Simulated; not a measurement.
# Cl4Be2, PBE: a self-consistent calculation at fixed positions

Program: an electronic-structure code (development build), plane waves with its own PAW datasets. The cell matches entry 1526848 of the Crystallography Open Database, at 0.992 times its volume per atom.

## Input

Lengths are in Å, energies in eV and positions fractional. Keys for the starting density, mixing and convergence are left out.

```yaml
crystal:
  lattice:
    - [0.0, 0.0, 5.213609]
    - [5.271461, 0.0, 0.0]
    - [2.63573, 4.890938, -2.606805]
  atoms:
    - { symbol: Cl, position: [0.11171, 0.09529, 0.22342] }
    - { symbol: Cl, position: [0.88829, 0.90471, 0.77658] }
    - { symbol: Cl, position: [0.38829, 0.31871, 0.77658] }
    - { symbol: Cl, position: [0.61171, 0.68129, 0.22342] }
    - { symbol: Be, position: [0.25, 0.0, 0.0] }
    - { symbol: Be, position: [0.75, 0.0, 0.0] }
kpoints:
  mp_grid: { grid: [4, 4, 4], shift: [0.0, 0.0, 0.0] }
magnetization:
  spin_polarized: false
scf:
  occupations: { method: fermi_dirac }
  lower_state_search: "off"
hamiltonian:
  pseudopotentials: { kind: paw }
  xc: pbe
basis:
  ecutwfc: 420
```

## Result

- Free energy: -4512.0478 eV per cell, -752.0080 eV per atom (its zero depends on the PAW datasets)
- Energy extrapolated to zero smearing: -4512.0478 eV per cell
- Valence electrons: 32
- k-points at the start of the run: 18
- Spin: not polarised

Electrons near each atom are the smooth valence density's integral over a sphere (radii in Å: Cl 1.28, Be 1.31). The spheres may overlap, only waves up to 11 Å⁻¹ are summed, and the values aren't ionic charges.

| Atom | Electrons |
|---|---|
| Cl 1 | 6.32 |
| Cl 2 | 6.32 |
| Cl 3 | 6.32 |
| Cl 4 | 6.32 |
| Be 5 | 2.66 |
| Be 6 | 2.66 |

Long-wave Fourier components of the smooth valence density, as its integral over the cell times exp(-iG·r), in electrons:

| h k l | d, Å | Re | Im |
|---|---|---|---|
| 0 0 1 | 4.891 | 5.93 | 0.00 |
| 0 1 0 | 4.641 | 6.43 | 0.00 |
| 0 1 1 | 4.641 | 6.43 | 0.00 |
| 1 -1 -2 | 2.954 | -13.0 | 0.00 |
| 1 1 1 | 2.954 | -13.0 | 0.00 |
| 1 1 -1 | 2.954 | 13.0 | 0.00 |
| 1 -1 0 | 2.954 | 13.0 | 0.00 |
| 0 1 -1 | 2.773 | -0.98 | 0.00 |
| 0 1 2 | 2.773 | -0.98 | 0.00 |
| 0 2 1 | 2.636 | -8.80 | 0.00 |
| 2 0 -1 | 2.607 | 10.6 | 0.00 |
| 0 0 2 | 2.446 | -8.52 | 0.00 |
| 0 2 0 | 2.320 | -0.94 | 0.00 |
| 0 2 2 | 2.320 | -0.94 | 0.00 |

This state isn't known to be the ground state.
